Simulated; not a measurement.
# Na2As4In2K4, PBE: a self-consistent calculation at fixed positions

Program: an electronic-structure code (development build), plane waves with its own PAW datasets. The cell is disordered. It was generated, and needn't be a real material.

## Input

Lengths are in Å, energies in eV and positions fractional. Keys for the starting density, mixing and convergence are left out.

```yaml
crystal:
  lattice:
    - [6.85996, -0.899055, 0.882247]
    - [0.625058, 7.395468, 0.055987]
    - [-0.964363, -0.016002, 7.374095]
  atoms:
    - { symbol: Na, position: [0.488648, 0.943228, 0.555823] }
    - { symbol: Na, position: [0.594414, 0.992878, 0.133869] }
    - { symbol: As, position: [0.786618, 0.256464, 0.583773] }
    - { symbol: As, position: [0.855276, 0.765624, 0.531139] }
    - { symbol: As, position: [0.395797, 0.188462, 0.854014] }
    - { symbol: As, position: [0.318818, 0.680025, 0.112609] }
    - { symbol: In, position: [0.070371, 0.035987, 0.697475] }
    - { symbol: In, position: [0.190488, 0.660144, 0.704141] }
    - { symbol: K, position: [0.928004, 0.480912, 0.233674] }
    - { symbol: K, position: [0.090508, 0.02869, 0.143715] }
    - { symbol: K, position: [0.629244, 0.5613, 0.837264] }
    - { symbol: K, position: [0.42, 0.364061, 0.36975] }
kpoints:
  mp_grid: { grid: [3, 3, 3], shift: [0.0, 0.0, 0.0] }
magnetization:
  spin_polarized: false
scf:
  occupations: { method: fermi_dirac }
  lower_state_search: "off"
hamiltonian:
  pseudopotentials: { kind: paw }
  xc: pbe
basis:
  ecutwfc: 420
```

## Result

- Free energy: -39744.2588 eV per cell, -3312.0216 eV per atom (its zero depends on the PAW datasets)
- Energy extrapolated to zero smearing: -39744.1465 eV per cell
- Valence electrons: 140
- k-points at the start of the run: 14
- Spin: not polarised

Electrons near each atom are the smooth valence density's integral over a sphere (radii in Å: Na 1.40, As 1.40, In 1.40, K 1.40). The spheres may overlap, only waves up to 11 Å⁻¹ are summed, and the values aren't ionic charges.

| Atom | Electrons |
|---|---|
| Na 1 | 8.32 |
| Na 2 | 8.26 |
| As 3 | 13.82 |
| As 4 | 13.89 |
| As 5 | 13.83 |
| As 6 | 13.86 |
| In 7 | 11.45 |
| In 8 | 11.36 |
| K 9 | 7.87 |
| K 10 | 7.88 |
| K 11 | 7.91 |
| K 12 | 7.87 |

Long-wave Fourier components of the smooth valence density, as the integral over the cell of the density times exp(-iG·r), in electrons:

| h k l | d, Å | Re | Im |
|---|---|---|---|
| 0 0 1 | 7.437 | -11.7 | 17.7 |
| 0 1 0 | 7.415 | 8.73 | 5.01 |
| 1 0 0 | 6.968 | -4.41 | -7.27 |
| 0 1 -1 | 5.266 | -8.58 | -7.58 |
| 0 1 1 | 5.236 | 4.38 | 8.11 |
| 1 -1 0 | 5.195 | -7.80 | -10.6 |
| 1 0 -1 | 5.090 | -16.5 | -26.9 |
| 1 0 1 | 5.079 | -15.5 | -21.8 |
| 1 1 0 | 4.968 | 8.74 | 6.62 |
| 1 -1 1 | 4.263 | 15.6 | 11.4 |
| 1 -1 -1 | 4.254 | -14.2 | -3.68 |
| 1 1 -1 | 4.141 | 1.77 | -12.1 |
| 1 1 1 | 4.121 | 2.30 | -1.48 |
| 0 0 2 | 3.718 | -5.10 | -32.3 |

This state isn't known to be the ground state.
